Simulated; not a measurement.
# Ba2Cr2S4Se, r2SCAN: a self-consistent calculation at fixed positions

Program: an electronic-structure code (development build), plane waves with its own PAW datasets. The cell is a crystal's, with a point defect. It was generated, and needn't be a real material.

## Input

Lengths are in Å, energies in eV and positions fractional. Keys for the starting density, mixing and convergence are left out.

```yaml
crystal:
  lattice:
    - [4.633441, 0.011793, 0.036377]
    - [0.013271, 5.092591, -0.048899]
    - [0.080625, -0.096309, 9.972783]
  atoms:
    - { symbol: Ba, position: [0.256609, 0.765137, 0.309687] }
    - { symbol: Ba, position: [0.759243, 0.233061, 0.667918] }
    - { symbol: Cr, position: [0.775678, 0.249993, 0.103353] }
    - { symbol: Cr, position: [0.202171, 0.743706, 0.911609] }
    - { symbol: S, position: [0.789158, 0.786063, 0.066241] }
    - { symbol: S, position: [0.242874, 0.264241, 0.958625] }
    - { symbol: S, position: [0.729129, 0.240929, 0.345943] }
    - { symbol: S, position: [0.250818, 0.75292, 0.648487] }
    - { symbol: Se, position: [0.695693, 0.790759, 0.525899] }
kpoints:
  mp_grid: { grid: [4, 4, 2], shift: [0.0, 0.5, 0.5] }
magnetization:
  spin_polarized: false
scf:
  occupations: { method: fermi_dirac, width: 0.0201 }
  lower_state_search: "off"
hamiltonian:
  pseudopotentials: { kind: paw }
  xc: r2scan
basis:
  ecutwfc: 500
```

## Result

- Free energy: -27799.6623 eV per cell, -3088.8514 eV per atom (its zero depends on the PAW datasets)
- Energy extrapolated to zero smearing: -27799.6557 eV per cell
- Valence electrons: 88
- k-points at the start of the run: 16
- Spin: not polarised

Electrons near each atom are the smooth valence density's integral over a sphere (radii in Å: Ba 1.40, Cr 1.40, S 1.32, Se 1.40). The spheres may overlap, only waves up to 11 Å⁻¹ are summed, and the values aren't ionic charges.

| Atom | Electrons |
|---|---|
| Ba 1 | 7.34 |
| Ba 2 | 7.44 |
| Cr 3 | 12.96 |
| Cr 4 | 12.88 |
| S 5 | 5.34 |
| S 6 | 5.26 |
| S 7 | 5.27 |
| S 8 | 5.27 |
| Se 9 | 15.26 |

Long-wave Fourier components of the smooth valence density, as its integral over the cell times exp(-iG·r), in electrons:

| h k l | d, Å | Re | Im |
|---|---|---|---|
| 0 0 1 | 9.970 | 3.22 | -0.04 |
| 0 1 0 | 5.092 | 5.32 | 13.3 |
| 0 0 2 | 4.985 | 17.5 | -7.47 |
| 1 0 0 | 4.633 | 1.53 | 13.1 |
| 0 1 -1 | 4.571 | 4.77 | -11.5 |
| 0 1 1 | 4.500 | -12.6 | -12.1 |
| 1 0 1 | 4.228 | 19.5 | -12.9 |
| 1 0 -1 | 4.176 | 0.25 | -13.9 |
| 0 1 -2 | 3.597 | 14.1 | 13.6 |
| 0 1 2 | 3.528 | -9.35 | 9.31 |
| 1 1 0 | 3.436 | 16.4 | 2.61 |
| 1 0 2 | 3.421 | 25.0 | 10.0 |
| 1 -1 0 | 3.418 | -18.3 | 6.23 |
| 1 0 -2 | 3.367 | -27.1 | 7.81 |

This state isn't known to be the ground state.
